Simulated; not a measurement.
# Cl2Ge2Zr2, r2SCAN: a self-consistent calculation at fixed positions

Program: an electronic-structure code (development build), plane waves with its own PAW datasets. The cell is a known structure type with other elements put in, at an estimated volume. It was generated, and needn't be a real material.

## Input

Lengths are in Å, energies in eV and positions fractional. Keys for the starting density, mixing and convergence are left out.

```yaml
crystal:
  lattice:
    - [1.92103, 3.32732, 0.0]
    - [-1.92103, 3.32732, 0.0]
    - [0.0, -2.218213, 9.833571]
  atoms:
    - { symbol: Cl, position: [0.3868, 0.3868, 0.1604] }
    - { symbol: Cl, position: [0.6132, 0.6132, 0.8396] }
    - { symbol: Ge, position: [0.2039, 0.2039, 0.6117] }
    - { symbol: Ge, position: [0.7961, 0.7961, 0.3883] }
    - { symbol: Zr, position: [0.1194, 0.1194, 0.3582] }
    - { symbol: Zr, position: [0.8806, 0.8806, 0.6418] }
kpoints:
  mp_grid: { grid: [5, 5, 2], shift: [0.5, 0.5, 0.0] }
magnetization:
  spin_polarized: false
scf:
  occupations: { method: methfessel_paxton, width: 0.1786 }
  lower_state_search: "off"
hamiltonian:
  pseudopotentials: { kind: paw }
  xc: r2scan
basis:
  ecutwfc: 500
```

## Result

- Free energy: -19159.9200 eV per cell, -3193.3200 eV per atom (its zero depends on the PAW datasets)
- Energy extrapolated to zero smearing: -19159.9180 eV per cell
- Valence electrons: 66
- k-points at the start of the run: 18
- Spin: not polarised

Electrons near each atom are the smooth valence density's integral over a sphere (radii in Å: Cl 1.28, Ge 1.40, Zr 1.40). The spheres may overlap, only waves up to 11 Å⁻¹ are summed, and the values aren't ionic charges.

| Atom | Electrons |
|---|---|
| Cl 1 | 6.17 |
| Cl 2 | 6.17 |
| Ge 3 | 14.17 |
| Ge 4 | 14.17 |
| Zr 5 | 10.77 |
| Zr 6 | 10.77 |

Long-wave Fourier components of the smooth valence density, as its integral over the cell times exp(-iG·r), in electrons:

| h k l | d, Å | Re | Im |
|---|---|---|---|
| 0 0 1 | 9.834 | -27.4 | 0.00 |
| 0 0 2 | 4.917 | -4.09 | 0.00 |
| 0 1 0 | 3.306 | 9.48 | 0.00 |
| 1 1 -1 | 3.306 | 9.46 | 0.00 |
| 1 0 0 | 3.306 | 9.48 | 0.00 |
| 0 0 3 | 3.278 | 14.3 | 0.00 |
| 0 1 -1 | 3.246 | -15.0 | 0.00 |
| 1 1 0 | 3.246 | -15.0 | 0.00 |
| 1 0 -1 | 3.246 | -15.0 | 0.00 |
| 0 1 1 | 3.033 | -10.9 | 0.00 |
| 1 1 -2 | 3.033 | -10.8 | 0.00 |
| 1 0 1 | 3.033 | -10.9 | 0.00 |
| 0 1 -2 | 2.898 | 15.8 | 0.00 |
| 1 0 -2 | 2.898 | 15.8 | 0.00 |

This state isn't known to be the ground state.
